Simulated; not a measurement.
# BaGe3Mg4, LDA: a self-consistent calculation at fixed positions

Program: an electronic-structure code (development build), plane waves with its own PAW datasets. The cell is a crystal's, with a point defect. It was generated, and needn't be a real material.

## Input

Lengths are in Å, energies in eV and positions fractional. Keys for the starting density, mixing and convergence are left out.

```yaml
crystal:
  lattice:
    - [4.813744, -0.024171, -0.032839]
    - [-0.024171, 4.722162, 0.007971]
    - [-0.061985, 0.015046, 9.073484]
  atoms:
    - { symbol: Ba, position: [0.023545, 0.033742, 0.993145] }
    - { symbol: Ge, position: [0.995389, 0.512009, 0.323435] }
    - { symbol: Mg, position: [0.518682, 0.987038, 0.304504] }
    - { symbol: Mg, position: [0.993637, 0.493066, 0.67212] }
    - { symbol: Mg, position: [0.500597, 0.993037, 0.672843] }
    - { symbol: Mg, position: [0.973637, 0.988033, 0.484374] }
    - { symbol: Ge, position: [0.524154, 0.513527, 0.152482] }
    - { symbol: Ge, position: [0.468602, 0.506935, 0.85129] }
kpoints:
  mp_grid: { grid: [4, 4, 2], shift: [0.5, 0.0, 0.5] }
magnetization:
  spin_polarized: false
scf:
  occupations: { method: fermi_dirac }
  lower_state_search: "off"
hamiltonian:
  pseudopotentials: { kind: paw }
  xc: lda
basis:
  ecutwfc: 420
```

## Result

- Free energy: -26034.3795 eV per cell, -3254.2974 eV per atom (its zero depends on the PAW datasets)
- Energy extrapolated to zero smearing: -26034.3213 eV per cell
- Valence electrons: 92
- k-points at the start of the run: 16
- Spin: not polarised

Electrons near each atom are the smooth valence density's integral over a sphere (radii in Å: Ba 1.40, Ge 1.40, Mg 1.40). The spheres may overlap, only waves up to 11 Å⁻¹ are summed, and the values aren't ionic charges.

| Atom | Electrons |
|---|---|
| Ba 1 | 7.38 |
| Ge 2 | 12.75 |
| Mg 3 | 8.93 |
| Mg 4 | 8.87 |
| Mg 5 | 8.86 |
| Mg 6 | 9.06 |
| Ge 7 | 12.83 |
| Ge 8 | 12.86 |

Long-wave Fourier components of the smooth valence density, as the integral over the cell of the density times exp(-iG·r), in electrons:

| h k l | d, Å | Re | Im |
|---|---|---|---|
| 0 0 1 | 9.073 | -3.16 | -4.84 |
| 1 0 0 | 4.813 | -5.50 | 1.63 |
| 0 1 0 | 4.722 | -12.7 | 2.44 |
| 0 0 2 | 4.536 | -16.1 | 3.20 |
| 1 0 -1 | 4.276 | -22.4 | -0.15 |
| 1 0 1 | 4.228 | -13.8 | -6.14 |
| 0 1 1 | 4.194 | -11.7 | 0.61 |
| 0 1 -1 | 4.183 | -15.5 | -3.64 |
| 1 -1 0 | 3.388 | -0.50 | 3.54 |
| 1 1 0 | 3.354 | -1.26 | -0.63 |
| 1 0 -2 | 3.324 | 14.4 | -5.51 |
| 1 0 2 | 3.279 | 19.6 | 4.82 |
| 0 1 2 | 3.277 | 17.2 | -3.55 |
| 0 1 -2 | 3.266 | 18.4 | 0.26 |

This state isn't known to be the ground state.
